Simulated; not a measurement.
# LuZn, PBE: a self-consistent calculation at fixed positions

Program: an electronic-structure code (development build), plane waves with its own PAW datasets. The cell matches entry 1523860 of the Crystallography Open Database, at 1.043 times its volume per atom.

## Input

Lengths are in Å, energies in eV and positions fractional. Keys for the starting density, mixing and convergence are left out.

```yaml
crystal:
  lattice:
    - [3.540491, 0.0, 0.0]
    - [0.0, 3.540491, 0.0]
    - [0.0, 0.0, 3.540491]
  atoms:
    - { symbol: Lu, position: [0.0, 0.0, 0.0] }
    - { symbol: Zn, position: [0.5, 0.5, 0.5] }
kpoints:
  mp_grid: { grid: [5, 5, 5], shift: [0.0, 0.0, 0.0] }
magnetization:
  spin_polarized: false
scf:
  occupations: { method: fermi_dirac }
  lower_state_search: "off"
hamiltonian:
  pseudopotentials: { kind: paw }
  xc: pbe
basis:
  ecutwfc: 420
```

## Result

- Free energy: -18052.1153 eV per cell, -9026.0577 eV per atom (its zero depends on the PAW datasets)
- Energy extrapolated to zero smearing: -18052.0850 eV per cell
- Valence electrons: 37
- k-points at the start of the run: 10
- Spin: not polarised

Electrons near each atom are the smooth valence density's integral over a sphere (radii in Å: Lu 1.40, Zn 1.40). The spheres may overlap, only waves up to 11 Å⁻¹ are summed, and the values aren't ionic charges.

| Atom | Electrons |
|---|---|
| Lu 1 | 22.87 |
| Zn 2 | 11.28 |

Long-wave Fourier components of the smooth valence density, as its integral over the cell times exp(-iG·r), in electrons:

| h k l | d, Å | Re | Im |
|---|---|---|---|
| 0 0 1 | 3.541 | 9.49 | 0.00 |
| 0 1 0 | 3.541 | 9.49 | 0.00 |
| 1 0 0 | 3.541 | 9.49 | 0.00 |
| 0 1 1 | 2.503 | 22.7 | 0.00 |
| 0 1 -1 | 2.503 | 22.7 | 0.00 |
| 1 0 1 | 2.503 | 22.7 | 0.00 |
| 1 0 -1 | 2.503 | 22.7 | 0.00 |
| 1 1 0 | 2.503 | 22.7 | 0.00 |
| 1 -1 0 | 2.503 | 22.7 | 0.00 |
| 1 1 1 | 2.044 | 6.48 | 0.00 |
| 1 1 -1 | 2.044 | 6.48 | 0.00 |
| 1 -1 1 | 2.044 | 6.48 | 0.00 |
| 1 -1 -1 | 2.044 | 6.48 | 0.00 |
| 0 0 2 | 1.770 | 16.7 | 0.00 |

This state isn't known to be the ground state.
